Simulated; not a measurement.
# KSi2Os2, r2SCAN: a self-consistent calculation at fixed positions

Program: an electronic-structure code (development build), plane waves with its own PAW datasets. The cell is a known structure type with other elements put in, at an estimated volume. It was generated, and needn't be a real material.

## Input

Lengths are in Å, energies in eV and positions fractional. Keys for the starting density, mixing and convergence are left out.

```yaml
crystal:
  lattice:
    - [0.0, 4.313224, 0.0]
    - [4.313224, 0.0, 0.0]
    - [2.156612, 2.156612, -5.044145]
  atoms:
    - { symbol: K, position: [0.0, 0.0, 0.0] }
    - { symbol: Si, position: [0.3726, 0.3726, 0.2548] }
    - { symbol: Si, position: [0.6274, 0.6274, 0.7452] }
    - { symbol: Os, position: [0.75, 0.25, 0.5] }
    - { symbol: Os, position: [0.25, 0.75, 0.5] }
kpoints:
  mp_grid: { grid: [5, 5, 4], shift: [0.0, 0.0, 0.5] }
magnetization:
  spin_polarized: false
scf:
  occupations: { method: fermi_dirac }
  lower_state_search: "off"
hamiltonian:
  pseudopotentials: { kind: paw }
  xc: r2scan
basis:
  ecutwfc: 500
```

## Result

- Free energy: -25615.8246 eV per cell, -5123.1649 eV per atom (its zero depends on the PAW datasets)
- Energy extrapolated to zero smearing: -25615.7702 eV per cell
- Valence electrons: 49
- k-points at the start of the run: 30
- Spin: not polarised

Electrons near each atom are the smooth valence density's integral over a sphere (radii in Å: K 1.40, Si 1.40, Os 1.40). The spheres may overlap, only waves up to 11 Å⁻¹ are summed, and the values aren't ionic charges.

| Atom | Electrons |
|---|---|
| K 1 | 7.96 |
| Si 2 | 3.69 |
| Si 3 | 3.69 |
| Os 4 | 14.85 |
| Os 5 | 14.85 |

Long-wave Fourier components of the smooth valence density, as its integral over the cell times exp(-iG·r), in electrons:

| h k l | d, Å | Re | Im |
|---|---|---|---|
| 0 0 1 | 5.044 | -19.1 | 0.00 |
| 0 1 0 | 3.966 | 3.57 | 0.00 |
| 0 1 1 | 3.966 | 3.57 | 0.00 |
| 1 0 0 | 3.966 | 3.57 | 0.00 |
| 1 0 1 | 3.966 | 3.57 | 0.00 |
| 1 1 1 | 3.050 | -11.2 | 0.00 |
| 1 -1 0 | 3.050 | -11.2 | 0.00 |
| 0 1 2 | 2.652 | 5.56 | 0.00 |
| 0 1 -1 | 2.652 | 5.56 | 0.00 |
| 1 0 2 | 2.652 | 5.56 | 0.00 |
| 1 0 -1 | 2.652 | 5.56 | 0.00 |
| 1 1 0 | 2.610 | 19.8 | 0.00 |
| 1 1 2 | 2.610 | 19.8 | 0.00 |
| 1 -1 1 | 2.610 | 19.8 | 0.00 |

This state isn't known to be the ground state.
